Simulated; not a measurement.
# Sc2Rh2, r2SCAN: a self-consistent calculation at fixed positions

Program: an electronic-structure code (development build), plane waves with its own PAW datasets. The cell is a known structure type with other elements put in, at an estimated volume. It was generated, and needn't be a real material.

## Input

Lengths are in Å, energies in eV and positions fractional. Keys for the starting density, mixing and convergence are left out.

```yaml
crystal:
  lattice:
    - [3.56672834, 0.0, 0.0]
    - [-1.78336417, 3.08887999, 0.0]
    - [0.0, 0.0, 5.82773293]
  atoms:
    - { symbol: Sc, position: [0.0, 0.0, 0.0] }
    - { symbol: Sc, position: [0.0, 0.0, 0.5] }
    - { symbol: Rh, position: [0.33333, 0.66667, 0.25] }
    - { symbol: Rh, position: [0.66666, 0.33333, 0.75] }
kpoints:
  mp_grid: { grid: [6, 6, 3], shift: [0.0, 0.0, 0.0] }
magnetization:
  spin_polarized: false
scf:
  occupations: { method: fermi_dirac }
  lower_state_search: "off"
hamiltonian:
  pseudopotentials: { kind: paw }
  xc: r2scan
basis:
  ecutwfc: 500
```

## Result

- Free energy: -17112.8397 eV per cell, -4278.2099 eV per atom (its zero depends on the PAW datasets)
- Energy extrapolated to zero smearing: -17112.8259 eV per cell
- Valence electrons: 56
- k-points at the start of the run: 14
- Spin: not polarised

Electrons near each atom are the smooth valence density's integral over a sphere (radii in Å: Sc 1.40, Rh 1.40). The spheres may overlap, only waves up to 11 Å⁻¹ are summed, and the values aren't ionic charges.

| Atom | Electrons |
|---|---|
| Sc 1 | 10.16 |
| Sc 2 | 10.16 |
| Rh 3 | 16.63 |
| Rh 4 | 16.63 |

Long-wave Fourier components of the smooth valence density, as the integral over the cell of the density times exp(-iG·r), in electrons:

| h k l | d, Å | Re | Im |
|---|---|---|---|
| 0 1 0 | 3.089 | 1.99 | 0.00 |
| 1 0 0 | 3.089 | 1.99 | 0.00 |
| 1 -1 0 | 3.089 | 1.99 | 0.00 |
| 0 0 2 | 2.914 | -8.81 | 0.00 |
| 0 1 1 | 2.729 | 17.1 | 0.00 |
| 0 1 -1 | 2.729 | -17.1 | 0.00 |
| 1 0 1 | 2.729 | -17.1 | 0.00 |
| 1 0 -1 | 2.729 | 17.1 | 0.00 |
| 1 -1 1 | 2.729 | 17.1 | 0.00 |
| 1 -1 -1 | 2.729 | -17.1 | 0.00 |
| 0 1 2 | 2.120 | 16.1 | 0.00 |
| 0 1 -2 | 2.120 | 16.1 | 0.00 |
| 1 0 2 | 2.120 | 16.1 | 0.00 |
| 1 0 -2 | 2.120 | 16.1 | 0.00 |

This state isn't known to be the ground state.
